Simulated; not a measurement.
# Cl6Co2Cs2, r2SCAN: a self-consistent calculation at fixed positions

Program: an electronic-structure code (development build), plane waves with its own PAW datasets. The cell is a known structure type with other elements put in, at an estimated volume. It was generated, and needn't be a real material.

## Input

Lengths are in Å, energies in eV and positions fractional. Keys for the starting density, mixing and convergence are left out.

```yaml
crystal:
  lattice:
    - [3.62800764, 6.28389236, 0.0]
    - [-3.62800764, 6.28389236, 0.0]
    - [0.0, 0.0, 6.22135371]
  atoms:
    - { symbol: Cl, position: [0.1614, 0.6772, 0.2715] }
    - { symbol: Cl, position: [0.3228, 0.8386, 0.7715] }
    - { symbol: Cl, position: [0.1614, 0.1614, 0.2715] }
    - { symbol: Cl, position: [0.8386, 0.3228, 0.7715] }
    - { symbol: Cl, position: [0.6772, 0.1614, 0.2715] }
    - { symbol: Cl, position: [0.8386, 0.8386, 0.7715] }
    - { symbol: Co, position: [0.0, 0.0, 0.9954] }
    - { symbol: Co, position: [0.0, 0.0, 0.4954] }
    - { symbol: Cs, position: [0.3333, 0.3334, 0.75] }
    - { symbol: Cs, position: [0.6666, 0.6667, 0.25] }
kpoints:
  mp_grid: { grid: [3, 3, 3], shift: [0.0, 0.0, 0.5] }
magnetization:
  spin_polarized: false
scf:
  occupations: { method: fermi_dirac }
  lower_state_search: "off"
hamiltonian:
  pseudopotentials: { kind: paw }
  xc: r2scan
basis:
  ecutwfc: 500
```

## Result

- Free energy: -28148.1187 eV per cell, -2814.8119 eV per atom (its zero depends on the PAW datasets)
- Energy extrapolated to zero smearing: -28147.9353 eV per cell
- Valence electrons: 94
- k-points at the start of the run: 10
- Spin: not polarised

Electrons near each atom are the smooth valence density's integral over a sphere (radii in Å: Cl 1.28, Co 1.39, Cs 1.40). The spheres may overlap, only waves up to 11 Å⁻¹ are summed, and the values aren't ionic charges.

| Atom | Electrons |
|---|---|
| Cl 1 | 6.19 |
| Cl 2 | 6.19 |
| Cl 3 | 6.18 |
| Cl 4 | 6.19 |
| Cl 5 | 6.19 |
| Cl 6 | 6.18 |
| Co 7 | 16.03 |
| Co 8 | 16.03 |
| Cs 9 | 6.67 |
| Cs 10 | 6.67 |

Long-wave Fourier components of the smooth valence density, as its integral over the cell times exp(-iG·r), in electrons:

| h k l | d, Å | Re | Im |
|---|---|---|---|
| 1 0 0 | 6.284 | 31.8 | 0.00 |
| 0 1 0 | 6.284 | 31.8 | 0.00 |
| 1 1 0 | 6.284 | 31.9 | 0.00 |
| 1 0 1 | 4.421 | 0.84 | 1.13 |
| 1 0 -1 | 4.421 | -0.84 | 1.12 |
| 0 1 1 | 4.421 | 0.84 | 1.12 |
| 0 1 -1 | 4.421 | -0.84 | 1.13 |
| 1 1 1 | 4.421 | -0.84 | -1.12 |
| 1 1 -1 | 4.421 | 0.84 | -1.12 |
| 1 -1 0 | 3.628 | 26.4 | 0.01 |
| 2 1 0 | 3.628 | 26.4 | 0.00 |
| 1 2 0 | 3.628 | 26.4 | 0.00 |
| 2 0 0 | 3.142 | 11.1 | 0.00 |
| 0 2 0 | 3.142 | 11.1 | 0.00 |

This state isn't known to be the ground state.
